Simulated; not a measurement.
# NP, r2SCAN: a self-consistent calculation at fixed positions

Program: an electronic-structure code (development build), plane waves with its own PAW datasets. The cell is a known structure type with other elements put in, at an estimated volume, with no exact symmetry. It was generated, and needn't be a real material.

## Input

Lengths are in Å, energies in eV and positions fractional. Keys for the starting density, mixing and convergence are left out.

```yaml
crystal:
  lattice:
    - [0.01326702, 2.30842264, 2.26589398]
    - [2.26074003, 0.05096727, 2.22819373]
    - [2.22126957, 2.23125193, 0.09043773]
  atoms:
    - { symbol: "N", position: [0.973127, 0.89169, 0.04466] }
    - { symbol: P, position: [0.503708, 0.467399, 0.541576] }
kpoints:
  mp_grid: { grid: [7, 7, 7], shift: [0.5, 0.5, 0.0] }
magnetization:
  spin_polarized: false
scf:
  occupations: { method: fermi_dirac }
  lower_state_search: "off"
hamiltonian:
  pseudopotentials: { kind: paw }
  xc: r2scan
basis:
  ecutwfc: 500
```

## Result

- Free energy: -1141.7990 eV per cell, -570.8995 eV per atom (its zero depends on the PAW datasets)
- Energy extrapolated to zero smearing: -1141.7969 eV per cell
- Valence electrons: 10
- k-points at the start of the run: 172
- Spin: not polarised

Electrons near each atom are the smooth valence density's integral over a sphere (radii in Å: N 1.02, P 1.39). The spheres may overlap, only waves up to 11 Å⁻¹ are summed, and the values aren't ionic charges.

| Atom | Electrons |
|---|---|
| N 1 | 4.76 |
| P 2 | 4.52 |

Long-wave Fourier components of the smooth valence density, as its integral over the cell times exp(-iG·r), in electrons:

| h k l | d, Å | Re | Im |
|---|---|---|---|
| 1 1 1 | 2.631 | 1.36 | 1.59 |
| 1 0 0 | 2.609 | 1.76 | 0.50 |
| 0 1 0 | 2.551 | 1.21 | 1.53 |
| 0 0 1 | 2.491 | 1.73 | -0.52 |
| 1 0 1 | 2.241 | 3.06 | -0.43 |
| 0 1 1 | 2.234 | 2.89 | 0.98 |
| 1 1 0 | 2.199 | 2.14 | 1.99 |
| 2 1 1 | 1.617 | 0.82 | 0.88 |
| 1 -1 0 | 1.592 | 0.95 | -0.57 |
| 1 2 1 | 1.586 | 0.23 | 1.11 |
| 1 1 2 | 1.572 | 0.98 | 0.39 |
| 1 0 -1 | 1.548 | 0.86 | 0.45 |
| 0 1 -1 | 1.526 | 0.46 | 0.80 |
| 2 0 1 | 1.373 | 0.90 | -0.04 |

This state isn't known to be the ground state.
